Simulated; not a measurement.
# Tl4S4, PBE with spin-orbit coupling: a self-consistent calculation at fixed positions

Program: an electronic-structure code (development build), plane waves with its own PAW datasets. The cell is strained, with displaced atoms. It was generated, and needn't be a real material.

## Input

Lengths are in Å, energies in eV and positions fractional. Keys for the starting density, mixing and convergence are left out.

```yaml
crystal:
  lattice:
    - [-3.917438, 3.983456, 3.420363]
    - [3.88701, -4.023294, 3.431137]
    - [3.989842, 4.095698, -3.465977]
  atoms:
    - { symbol: Tl, position: [0.778491, 0.211856, 0.471594] }
    - { symbol: Tl, position: [0.262478, 0.821963, 0.581033] }
    - { symbol: Tl, position: [0.240922, 0.217087, 0.04163] }
    - { symbol: Tl, position: [0.743144, 0.750635, 0.993519] }
    - { symbol: S, position: [0.617105, 0.143138, 0.86326] }
    - { symbol: S, position: [0.16259, 0.256869, 0.51424] }
    - { symbol: S, position: [0.278543, 0.762882, 0.088684] }
    - { symbol: S, position: [0.868066, 0.682329, 0.521572] }
kpoints:
  mp_grid: { grid: [4, 4, 3], shift: [0.5, 0.0, 0.0] }
magnetization:
  noncollinear: true
  spin_orbit: true
scf:
  occupations: { method: gaussian, width: 0.049 }
hamiltonian:
  pseudopotentials: { kind: paw_fr }
  xc: pbe
basis:
  ecutwfc: 420
```

## Result

- Free energy: -49526.4173 eV per cell, -6190.8022 eV per atom (its zero depends on the PAW datasets)
- Energy extrapolated to zero smearing: -49526.4173 eV per cell
- Valence electrons: 76
- k-points at the start of the run: 24
- Spin: spinor wavefunctions, with every site's spin moment under 0.01 μB

Electrons near each atom are the smooth valence density's integral over a sphere (radii in Å: Tl 1.40, S 1.32). The spheres may overlap, only waves up to 11 Å⁻¹ are summed, and the values aren't ionic charges.

| Atom | Electrons |
|---|---|
| Tl 1 | 11.27 |
| Tl 2 | 11.74 |
| Tl 3 | 11.16 |
| Tl 4 | 11.15 |
| S 5 | 5.49 |
| S 6 | 5.25 |
| S 7 | 5.04 |
| S 8 | 5.39 |

Long-wave Fourier components of the smooth valence density, as its integral over the cell times exp(-iG·r), in electrons:

| h k l | d, Å | Re | Im |
|---|---|---|---|
| 0 0 1 | 5.691 | -1.04 | 3.10 |
| 1 -1 0 | 5.589 | -2.07 | -2.64 |
| 0 1 -1 | 5.254 | 4.25 | 1.46 |
| 1 0 0 | 5.196 | 2.46 | -2.20 |
| 1 0 -1 | 5.191 | -8.17 | 0.42 |
| 0 1 0 | 5.147 | 10.1 | 0.09 |
| 1 -1 1 | 4.039 | 24.9 | -5.14 |
| 1 -1 -1 | 3.938 | 19.0 | 4.42 |
| 1 1 -1 | 3.425 | -18.6 | 1.28 |
| 0 1 -2 | 3.220 | -5.79 | 0.09 |
| 1 0 1 | 3.182 | -6.54 | -2.96 |
| 1 0 -2 | 3.179 | 21.7 | 3.75 |
| 1 -2 1 | 3.172 | 17.4 | -5.01 |
| 2 -1 0 | 3.156 | 1.19 | -0.10 |

This state isn't known to be the ground state.
